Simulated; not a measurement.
# N2Er2Zn2Te6, a composed functional +U: a self-consistent calculation at fixed positions

Program: an electronic-structure code (development build), plane waves with its own PAW datasets. The cell is a known structure type with other elements put in, then strained and with its atoms displaced. It was generated, and needn't be a real material.

## Input

Lengths are in Å, energies in eV and positions fractional. Keys for the starting density, mixing and convergence are left out.

```yaml
crystal:
  lattice:
    - [4.148752, -0.006013, 0.036633]
    - [2.085831, -7.943656, -0.046397]
    - [-0.096963, -0.089919, -10.722103]
  atoms:
    - { symbol: "N", position: [0.741744, 0.513592, 0.784372] }
    - { symbol: "N", position: [0.3019, 0.488278, 0.237088] }
    - { symbol: Er, position: [0.0706, 0.029781, 0.018244] }
    - { symbol: Er, position: [0.06759, 0.987833, 0.503889] }
    - { symbol: Zn, position: [0.447436, 0.102226, 0.753049] }
    - { symbol: Zn, position: [0.566319, 0.891235, 0.268396] }
    - { symbol: Te, position: [0.342696, 0.256345, 0.94915] }
    - { symbol: Te, position: [0.618147, 0.75699, 0.447233] }
    - { symbol: Te, position: [0.549348, 0.766183, 0.062894] }
    - { symbol: Te, position: [0.356963, 0.252912, 0.521514] }
    - { symbol: Te, position: [0.945568, 0.909314, 0.725814] }
    - { symbol: Te, position: [0.923097, 0.118158, 0.253] }
kpoints:
  mp_grid: { grid: [5, 3, 2], shift: [0.0, 0.5, 0.0] }
magnetization:
  spin_polarized: false
scf:
  occupations: { method: fermi_dirac }
hamiltonian:
  pseudopotentials: { kind: paw }
  xc: { exchange: { rpw86: 0.83, b88: 0.17 }, correlation: pbesol }
  hubbard:
    projectors: all-electron-ortho-atomic
    sites: [{ species: Er, l: f, u_eff: 4.48 }]
basis:
  ecutwfc: 420
```

## Result

- Free energy: -74002.4716 eV per cell, -6166.8726 eV per atom (its zero depends on the PAW datasets)
- Energy extrapolated to zero smearing: -74002.1498 eV per cell
- Valence electrons: 174
- k-points at the start of the run: 16
- Spin: not polarised

Electrons near each atom are the smooth valence density's integral over a sphere (radii in Å: N 1.02, Er 1.40, Zn 1.40, Te 1.40). The spheres may overlap, only waves up to 11 Å⁻¹ are summed, and the values aren't ionic charges.

| Atom | Electrons |
|---|---|
| N 1 | 4.08 |
| N 2 | 4.08 |
| Er 3 | 20.46 |
| Er 4 | 20.44 |
| Zn 5 | 11.59 |
| Zn 6 | 11.80 |
| Te 7 | 14.24 |
| Te 8 | 14.39 |
| Te 9 | 14.19 |
| Te 10 | 14.08 |
| Te 11 | 14.35 |
| Te 12 | 14.23 |

Eigenvalues of the Hubbard occupation matrices (for one spin):

- Er 3 4f: 0.00 0.94 0.96 0.97 0.99 0.99 1.00
- Er 4 4f: 0.00 0.93 0.95 0.97 0.99 0.99 1.00

Long-wave Fourier components of the smooth valence density, as its integral over the cell times exp(-iG·r), in electrons:

| h k l | d, Å | Re | Im |
|---|---|---|---|
| 0 0 1 | 10.720 | -3.39 | -6.07 |
| 0 1 0 | 7.940 | 72.7 | -3.86 |
| 0 1 1 | 6.431 | 7.32 | -7.68 |
| 0 1 -1 | 6.330 | -15.5 | -5.78 |
| 0 0 2 | 5.360 | 25.3 | -1.63 |
| 0 1 2 | 4.477 | 14.3 | -10.9 |
| 0 1 -2 | 4.409 | 3.69 | 3.85 |
| 1 1 0 | 4.017 | -0.65 | -14.1 |
| 1 0 0 | 4.011 | -0.37 | -11.5 |
| 0 2 0 | 3.970 | 5.26 | 0.12 |
| 1 0 -1 | 3.783 | -10.5 | -8.86 |
| 1 1 -1 | 3.778 | 20.7 | -2.52 |
| 1 1 1 | 3.745 | -19.3 | -14.2 |
| 0 2 1 | 3.743 | -1.60 | -3.85 |

This state isn't known to be the ground state.
